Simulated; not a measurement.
# KCl, BLYP: a self-consistent calculation at fixed positions

Program: an electronic-structure code (development build), plane waves with its own PAW datasets. The cell is a known structure type with other elements put in, at an estimated volume, with no exact symmetry. It was generated, and needn't be a real material.

## Input

Lengths are in Å, energies in eV and positions fractional. Keys for the starting density, mixing and convergence are left out.

```yaml
crystal:
  lattice:
    - [-0.00565573, 3.17051123, 3.20963596]
    - [3.16400885, 0.02805357, 3.17592666]
    - [3.15663044, 3.12942452, 0.03543097]
  atoms:
    - { symbol: K, position: [0.933854, 0.042274, 0.008761] }
    - { symbol: Cl, position: [0.504689, 0.466177, 0.485919] }
kpoints:
  mp_grid: { grid: [5, 5, 5], shift: [0.0, 0.0, 0.5] }
magnetization:
  spin_polarized: false
scf:
  occupations: { method: gaussian, width: 0.119 }
  lower_state_search: "off"
hamiltonian:
  pseudopotentials: { kind: paw }
  xc: blyp
basis:
  ecutwfc: 420
```

## Result

- Free energy: -2632.0965 eV per cell, -1316.0483 eV per atom (its zero depends on the PAW datasets)
- Energy extrapolated to zero smearing: -2632.0965 eV per cell
- Valence electrons: 16
- k-points at the start of the run: 63
- Spin: not polarised

Electrons near each atom are the smooth valence density's integral over a sphere (radii in Å: K 1.40, Cl 1.28). The spheres may overlap, only waves up to 11 Å⁻¹ are summed, and the values aren't ionic charges.

| Atom | Electrons |
|---|---|
| K 1 | 7.84 |
| Cl 2 | 6.23 |

Long-wave Fourier components of the smooth valence density, as its integral over the cell times exp(-iG·r), in electrons:

| h k l | d, Å | Re | Im |
|---|---|---|---|
| 1 0 0 | 3.677 | 0.86 | 2.53 |
| 1 1 1 | 3.669 | 1.50 | -0.66 |
| 0 1 0 | 3.625 | 1.27 | -2.49 |
| 0 0 1 | 3.614 | 1.38 | -0.72 |
| 1 1 0 | 3.175 | 9.07 | 1.50 |
| 0 1 1 | 3.163 | 8.71 | -0.51 |
| 1 0 1 | 3.135 | 8.73 | 2.07 |
| 2 1 1 | 2.256 | 5.09 | 2.24 |
| 1 2 1 | 2.241 | 5.26 | 0.31 |
| 1 0 -1 | 2.240 | 5.13 | 1.38 |
| 1 -1 0 | 2.231 | 4.64 | 1.77 |
| 1 1 2 | 2.222 | 5.32 | 0.82 |
| 0 1 -1 | 2.207 | 5.28 | -0.49 |
| 2 1 0 | 1.923 | 1.15 | 1.29 |

This state isn't known to be the ground state.
